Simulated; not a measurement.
# Tl3La, a composed functional: a self-consistent calculation at fixed positions

Program: an electronic-structure code (development build), plane waves with its own PAW datasets. The cell is strained, with displaced atoms. It was generated, and needn't be a real material.

## Input

Lengths are in Å, energies in eV and positions fractional. Keys for the starting density, mixing and convergence are left out.

```yaml
crystal:
  lattice:
    - [4.88116, -0.026597, 0.061388]
    - [-0.026597, 4.886366, 0.004573]
    - [0.061388, 0.004573, 4.845357]
  atoms:
    - { symbol: Tl, position: [0.963512, 0.507257, 0.46791] }
    - { symbol: Tl, position: [0.472094, 0.975144, 0.511908] }
    - { symbol: Tl, position: [0.535886, 0.469854, 0.946117] }
    - { symbol: La, position: [0.943551, 0.962192, 0.033753] }
kpoints:
  mp_grid: { grid: [4, 4, 4], shift: [0.0, 0.0, 0.5] }
magnetization:
  spin_polarized: false
scf:
  occupations: { method: fermi_dirac }
  lower_state_search: "off"
hamiltonian:
  pseudopotentials: { kind: paw }
  xc: { exchange: { slater: 0.89, b88: 0.11 }, correlation: pbesol }
basis:
  ecutwfc: 420
```

## Result

- Free energy: -39397.6828 eV per cell, -9849.4207 eV per atom (its zero depends on the PAW datasets)
- Energy extrapolated to zero smearing: -39397.6527 eV per cell
- Valence electrons: 50
- k-points at the start of the run: 32
- Spin: not polarised

Electrons near each atom are the smooth valence density's integral over a sphere (radii in Å: Tl 1.40, La 1.40). The spheres may overlap, only waves up to 11 Å⁻¹ are summed, and the values aren't ionic charges.

| Atom | Electrons |
|---|---|
| Tl 1 | 11.32 |
| Tl 2 | 11.30 |
| Tl 3 | 11.32 |
| La 4 | 8.21 |

Long-wave Fourier components of the smooth valence density, as its integral over the cell times exp(-iG·r), in electrons:

| h k l | d, Å | Re | Im |
|---|---|---|---|
| 0 1 0 | 4.886 | -2.96 | 1.83 |
| 1 0 0 | 4.880 | -3.16 | 5.24 |
| 0 0 1 | 4.844 | -3.34 | 0.53 |
| 1 0 1 | 3.482 | -2.35 | -2.70 |
| 1 -1 0 | 3.472 | -3.46 | -4.92 |
| 0 1 1 | 3.444 | -2.04 | -3.26 |
| 0 1 -1 | 3.437 | -3.50 | -0.45 |
| 1 1 0 | 3.434 | -3.36 | -1.55 |
| 1 0 -1 | 3.395 | -2.85 | 8.46 |
| 1 -1 1 | 2.844 | 22.2 | 1.77 |
| 1 1 1 | 2.827 | 21.5 | 7.24 |
| 1 -1 -1 | 2.800 | 20.5 | -2.17 |
| 1 1 -1 | 2.776 | 20.2 | 2.49 |
| 0 2 0 | 2.443 | 17.5 | 4.28 |

This state isn't known to be the ground state.
